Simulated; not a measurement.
# Cu4Cl4O2, PBE +U: a self-consistent calculation at fixed positions

Program: an electronic-structure code (development build), plane waves with its own PAW datasets. The cell matches entry 1548340 of the Crystallography Open Database, at 1.024 times its volume per atom.

## Input

Lengths are in Å, energies in eV and positions fractional. Keys for the starting density, mixing and convergence are left out.

```yaml
crystal:
  lattice:
    - [0.0, 4.83696523, 4.88226659]
    - [3.75295773, 0.0, 4.88226659]
    - [3.75295773, 4.83696523, 0.0]
  atoms:
    - { symbol: Cu, position: [0.5, 0.5, 0.5] }
    - { symbol: Cu, position: [0.5, 0.5, 0.0] }
    - { symbol: Cu, position: [0.0, 0.5, 0.5] }
    - { symbol: Cu, position: [0.5, 0.0, 0.5] }
    - { symbol: Cl, position: [0.32412, 0.32412, 0.92588] }
    - { symbol: Cl, position: [0.92588, 0.92588, 0.32412] }
    - { symbol: Cl, position: [0.67588, 0.67588, 0.07412] }
    - { symbol: Cl, position: [0.07412, 0.07412, 0.67588] }
    - { symbol: O, position: [0.625, 0.625, 0.625] }
    - { symbol: O, position: [0.375, 0.375, 0.375] }
kpoints:
  mp_grid: { grid: [4, 4, 4], shift: [0.0, 0.5, 0.5] }
magnetization:
  spin_polarized: true
scf:
  occupations: { method: gaussian, width: 0.1827 }
hamiltonian:
  pseudopotentials: { kind: paw }
  xc: pbe
  hubbard:
    projectors: all-electron-ortho-atomic
    sites: [{ species: Cu, l: d, u: 4.11, j: 0.65 }]
basis:
  ecutwfc: 420
```

## Result

- Free energy: -31951.5019 eV per cell, -3195.1502 eV per atom (its zero depends on the PAW datasets)
- Energy extrapolated to zero smearing: -31951.5019 eV per cell
- Valence electrons: 116
- k-points at the start of the run: 32 (the crystal's symmetry wasn't imposed)
- Spin: collinear
- Total spin moment of the cell: about 0.0 μB

Electrons near each atom are the smooth valence density's integral over a sphere (radii in Å: Cu 1.40, Cl 1.28, O 0.95). The spheres may overlap, only waves up to 11 Å⁻¹ are summed, and the values aren't ionic charges. The spin moments are the program's own, from other spheres that don't overlap.

| Atom | Electrons | Spin moment, μB |
|---|---|---|
| Cu 1 | 18.70 | -0.52 |
| Cu 2 | 18.70 | -0.52 |
| Cu 3 | 18.70 | 0.52 |
| Cu 4 | 18.70 | 0.52 |
| Cl 5 | 6.22 | -0.15 |
| Cl 6 | 6.22 | 0.15 |
| Cl 7 | 6.22 | -0.15 |
| Cl 8 | 6.22 | 0.15 |
| O 9 | 5.65 | 0.00 |
| O 10 | 5.65 | 0.00 |

Long-wave Fourier components of the smooth valence density, as the integral over the cell of the density times exp(-iG·r), in electrons:

| h k l | d, Å | Re | Im |
|---|---|---|---|
| 0 1 0 | 5.069 | -36.7 | 0.00 |
| 0 0 1 | 5.069 | -36.7 | 0.00 |
| 1 0 0 | 5.069 | -36.7 | 0.00 |
| 1 1 1 | 5.069 | 36.7 | 0.00 |
| 0 1 -1 | 3.436 | -3.76 | 0.00 |
| 2 1 1 | 3.436 | 3.76 | 0.00 |
| 1 0 -1 | 2.975 | -2.28 | 0.00 |
| 1 2 1 | 2.975 | 2.28 | 0.00 |
| 1 -1 0 | 2.965 | 22.5 | 0.00 |
| 1 1 2 | 2.965 | -22.5 | 0.00 |
| 1 1 -1 | 2.853 | 14.7 | 0.00 |
| 1 2 0 | 2.853 | -14.7 | 0.00 |
| 2 1 0 | 2.853 | -14.7 | 0.00 |
| 2 2 1 | 2.853 | -14.7 | 0.00 |

This state isn't known to be the ground state.
